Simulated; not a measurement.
# Eu4Zr2Sn2, PBE +U: a self-consistent calculation at fixed positions

Program: an electronic-structure code (development build), plane waves with its own PAW datasets. The cell is a known structure type with other elements put in, at an estimated volume. It was generated, and needn't be a real material.

## Input

Lengths are in Å, energies in eV and positions fractional. Keys for the starting density, mixing and convergence are left out.

```yaml
crystal:
  lattice:
    - [5.22920884, 0.0, 0.0]
    - [-2.61460392, 4.52863115, 0.0]
    - [0.0, 0.0, 10.59569721]
  atoms:
    - { symbol: Eu, position: [0.3333, 0.6667, 0.4184], spin: 7.0 }
    - { symbol: Eu, position: [0.6666, 0.3333, 0.9184], spin: 7.0 }
    - { symbol: Eu, position: [0.3333, 0.6667, 0.0816], spin: 7.0 }
    - { symbol: Eu, position: [0.6667, 0.3334, 0.5816], spin: 7.0 }
    - { symbol: Zr, position: [0.0, 0.0, 0.25], spin: 0.0 }
    - { symbol: Zr, position: [0.0, 0.0, 0.75], spin: 0.0 }
    - { symbol: Sn, position: [0.3333, 0.6667, 0.75], spin: 0.0 }
    - { symbol: Sn, position: [0.6666, 0.3333, 0.25], spin: 0.0 }
kpoints:
  mp_grid: { grid: [4, 4, 2], shift: [0.0, 0.0, 0.0] }
magnetization:
  spin_polarized: true
scf:
  occupations: { method: cold, width: 0.2107 }
hamiltonian:
  pseudopotentials: { kind: paw }
  xc: pbe
  hubbard:
    projectors: all-electron-ortho-atomic
    sites: [{ species: Eu, l: f, u: 6.94, j: 0.6 }]
basis:
  ecutwfc: 420
```

## Result

- Free energy: -55481.6354 eV per cell, -6935.2044 eV per atom (its zero depends on the PAW datasets)
- Energy extrapolated to zero smearing: -55481.6516 eV per cell
- Valence electrons: 120
- k-points at the start of the run: 20
- Spin: collinear
- Total spin moment of the cell: about 32.7 μB

Electrons near each atom are the smooth valence density's integral over a sphere (radii in Å: Eu 1.40, Zr 1.40, Sn 1.40). The spheres may overlap, only waves up to 11 Å⁻¹ are summed, and the values aren't ionic charges. The spin moments are the program's own, from other spheres that don't overlap.

| Atom | Electrons | Spin moment, μB |
|---|---|---|
| Eu 1 | 14.91 | 7.19 |
| Eu 2 | 14.91 | 7.19 |
| Eu 3 | 14.91 | 7.19 |
| Eu 4 | 14.91 | 7.19 |
| Zr 5 | 9.92 | 0.84 |
| Zr 6 | 9.92 | 0.84 |
| Sn 7 | 12.37 | -0.08 |
| Sn 8 | 12.37 | -0.08 |

Long-wave Fourier components of the smooth valence density, as its integral over the cell times exp(-iG·r), in electrons:

| h k l | d, Å | Re | Im |
|---|---|---|---|
| 0 0 2 | 5.298 | -13.1 | 0.00 |
| 0 1 0 | 4.529 | -19.4 | 0.00 |
| 1 0 0 | 4.529 | -19.4 | -0.01 |
| 1 -1 0 | 4.529 | -19.4 | -0.01 |
| 0 1 1 | 4.164 | 2.96 | -0.01 |
| 0 1 -1 | 4.164 | -2.95 | 0.00 |
| 1 0 1 | 4.164 | -2.97 | 0.00 |
| 1 0 -1 | 4.164 | 2.96 | -0.01 |
| 1 -1 1 | 4.164 | 2.96 | 0.00 |
| 1 -1 -1 | 4.164 | -2.96 | 0.00 |
| 0 1 2 | 3.442 | -15.5 | 0.01 |
| 0 1 -2 | 3.442 | -15.6 | 0.00 |
| 1 0 2 | 3.442 | -15.5 | 0.00 |
| 1 0 -2 | 3.442 | -15.6 | 0.01 |

This state isn't known to be the ground state.
